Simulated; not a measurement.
# Li2N2H6, PBEsol: a self-consistent calculation at fixed positions

Program: an electronic-structure code (development build), plane waves with its own PAW datasets. The cell is a known structure type with other elements put in, at an estimated volume. It was generated, and needn't be a real material.

## Input

Lengths are in Å, energies in eV and positions fractional. Keys for the starting density, mixing and convergence are left out.

```yaml
crystal:
  lattice:
    - [1.848133, -4.146112, 0.0]
    - [0.0, 2.484958, -3.798797]
    - [5.574768, 0.0, 0.0]
  atoms:
    - { symbol: Li, position: [0.0, 0.0, 0.0] }
    - { symbol: Li, position: [0.0, 0.5, 0.5] }
    - { symbol: "N", position: [0.5, 0.75, 0.75] }
    - { symbol: "N", position: [0.5, 0.25, 0.25] }
    - { symbol: H, position: [0.986, 0.75, 0.75] }
    - { symbol: H, position: [0.5, 0.236, 0.75] }
    - { symbol: H, position: [0.014, 0.264, 0.75] }
    - { symbol: H, position: [0.014, 0.25, 0.25] }
    - { symbol: H, position: [0.5, 0.764, 0.25] }
    - { symbol: H, position: [0.986, 0.736, 0.25] }
kpoints:
  mp_grid: { grid: [5, 5, 4], shift: [0.0, 0.0, 0.0] }
magnetization:
  spin_polarized: false
scf:
  occupations: { method: gaussian, width: 0.0134 }
  lower_state_search: "off"
hamiltonian:
  pseudopotentials: { kind: paw }
  xc: pbesol
basis:
  ecutwfc: 420
```

## Result

- Free energy: -1240.5314 eV per cell, -124.0531 eV per atom (its zero depends on the PAW datasets)
- Energy extrapolated to zero smearing: -1240.5311 eV per cell
- Valence electrons: 22
- k-points at the start of the run: 33
- Spin: not polarised

Electrons near each atom are the smooth valence density's integral over a sphere (radii in Å: Li 1.40, N 1.02, H 0.66). The spheres may overlap, only waves up to 11 Å⁻¹ are summed, and the values aren't ionic charges.

| Atom | Electrons |
|---|---|
| Li 1 | 3.03 |
| Li 2 | 3.03 |
| N 3 | 4.08 |
| N 4 | 4.08 |
| H 5 | 0.47 |
| H 6 | 0.47 |
| H 7 | 0.47 |
| H 8 | 0.47 |
| H 9 | 0.47 |
| H 10 | 0.47 |

Long-wave Fourier components of the smooth valence density, as its integral over the cell times exp(-iG·r), in electrons:

| h k l | d, Å | Re | Im |
|---|---|---|---|
| 1 0 0 | 3.470 | -1.90 | 0.00 |
| 1 -1 1 | 3.470 | -1.90 | 0.00 |
| 0 1 1 | 3.470 | -1.90 | 0.00 |
| 0 1 -1 | 2.691 | 8.02 | 0.00 |
| 1 0 2 | 2.691 | 8.02 | 0.00 |
| 1 -1 -1 | 2.691 | 8.02 | 0.00 |
| 0 0 2 | 2.460 | -4.52 | 0.00 |
| 1 1 1 | 2.270 | 6.95 | 0.00 |
| 1 -2 0 | 2.270 | 6.95 | 0.00 |
| 2 -1 1 | 2.270 | 6.95 | 0.00 |
| 1 -2 -1 | 2.061 | -0.28 | 0.00 |
| 2 -1 2 | 2.061 | -0.28 | 0.00 |
| 1 1 0 | 2.061 | -0.28 | 0.00 |
| 1 1 2 | 2.061 | 0.28 | 0.00 |

This state isn't known to be the ground state.
